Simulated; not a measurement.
# Pt4Sb8, r2SCAN: a self-consistent calculation at fixed positions

Program: an electronic-structure code (development build), plane waves with its own PAW datasets. The cell is strained, with displaced atoms. It was generated, and needn't be a real material.

## Input

Lengths are in Å, energies in eV and positions fractional. Keys for the starting density, mixing and convergence are left out.

```yaml
crystal:
  lattice:
    - [6.673837, 0.019827, -0.056306]
    - [0.019827, 6.537696, 0.053413]
    - [-0.056306, 0.053413, 6.683424]
  atoms:
    - { symbol: Pt, position: [0.01889, 0.016048, 0.018365] }
    - { symbol: Pt, position: [0.490604, 0.967487, 0.474279] }
    - { symbol: Pt, position: [0.504351, 0.47189, 0.974172] }
    - { symbol: Pt, position: [0.004031, 0.477912, 0.454738] }
    - { symbol: Sb, position: [0.396638, 0.399946, 0.388879] }
    - { symbol: Sb, position: [0.138927, 0.637052, 0.869987] }
    - { symbol: Sb, position: [0.865246, 0.143034, 0.632291] }
    - { symbol: Sb, position: [0.637748, 0.896522, 0.110759] }
    - { symbol: Sb, position: [0.625437, 0.662723, 0.615092] }
    - { symbol: Sb, position: [0.854605, 0.339293, 0.115861] }
    - { symbol: Sb, position: [0.115511, 0.863009, 0.370867] }
    - { symbol: Sb, position: [0.406763, 0.167109, 0.898248] }
kpoints:
  mp_grid: { grid: [3, 3, 3], shift: [0.0, 0.5, 0.5] }
magnetization:
  spin_polarized: false
scf:
  occupations: { method: fermi_dirac }
  lower_state_search: "off"
hamiltonian:
  pseudopotentials: { kind: paw }
  xc: r2scan
basis:
  ecutwfc: 500
```

## Result

- Free energy: -102141.5863 eV per cell, -8511.7989 eV per atom (its zero depends on the PAW datasets)
- Energy extrapolated to zero smearing: -102141.5340 eV per cell
- Valence electrons: 192
- k-points at the start of the run: 14
- Spin: not polarised

Electrons near each atom are the smooth valence density's integral over a sphere (radii in Å: Pt 1.40, Sb 1.40). The spheres may overlap, only waves up to 11 Å⁻¹ are summed, and the values aren't ionic charges.

| Atom | Electrons |
|---|---|
| Pt 1 | 17.14 |
| Pt 2 | 17.15 |
| Pt 3 | 17.40 |
| Pt 4 | 17.04 |
| Sb 5 | 13.06 |
| Sb 6 | 12.98 |
| Sb 7 | 13.03 |
| Sb 8 | 13.14 |
| Sb 9 | 13.27 |
| Sb 10 | 13.22 |
| Sb 11 | 13.12 |
| Sb 12 | 13.53 |

Long-wave Fourier components of the smooth valence density, as its integral over the cell times exp(-iG·r), in electrons:

| h k l | d, Å | Re | Im |
|---|---|---|---|
| 0 0 1 | 6.682 | 2.11 | -5.71 |
| 1 0 0 | 6.673 | -4.23 | 2.71 |
| 0 1 0 | 6.537 | 0.70 | -4.83 |
| 1 0 -1 | 4.762 | -0.31 | 7.04 |
| 0 1 1 | 4.711 | 3.47 | -15.4 |
| 1 1 0 | 4.684 | 7.89 | 2.61 |
| 1 0 1 | 4.682 | -1.09 | -5.12 |
| 1 -1 0 | 4.655 | -2.31 | 5.28 |
| 0 1 -1 | 4.635 | 3.72 | -6.85 |
| 1 -1 -1 | 3.862 | 23.5 | -13.2 |
| 1 1 -1 | 3.836 | 26.6 | 5.75 |
| 1 1 1 | 3.835 | 21.7 | 11.3 |
| 1 -1 1 | 3.779 | 19.6 | -2.94 |
| 0 0 2 | 3.341 | 50.8 | 11.0 |

This state isn't known to be the ground state.
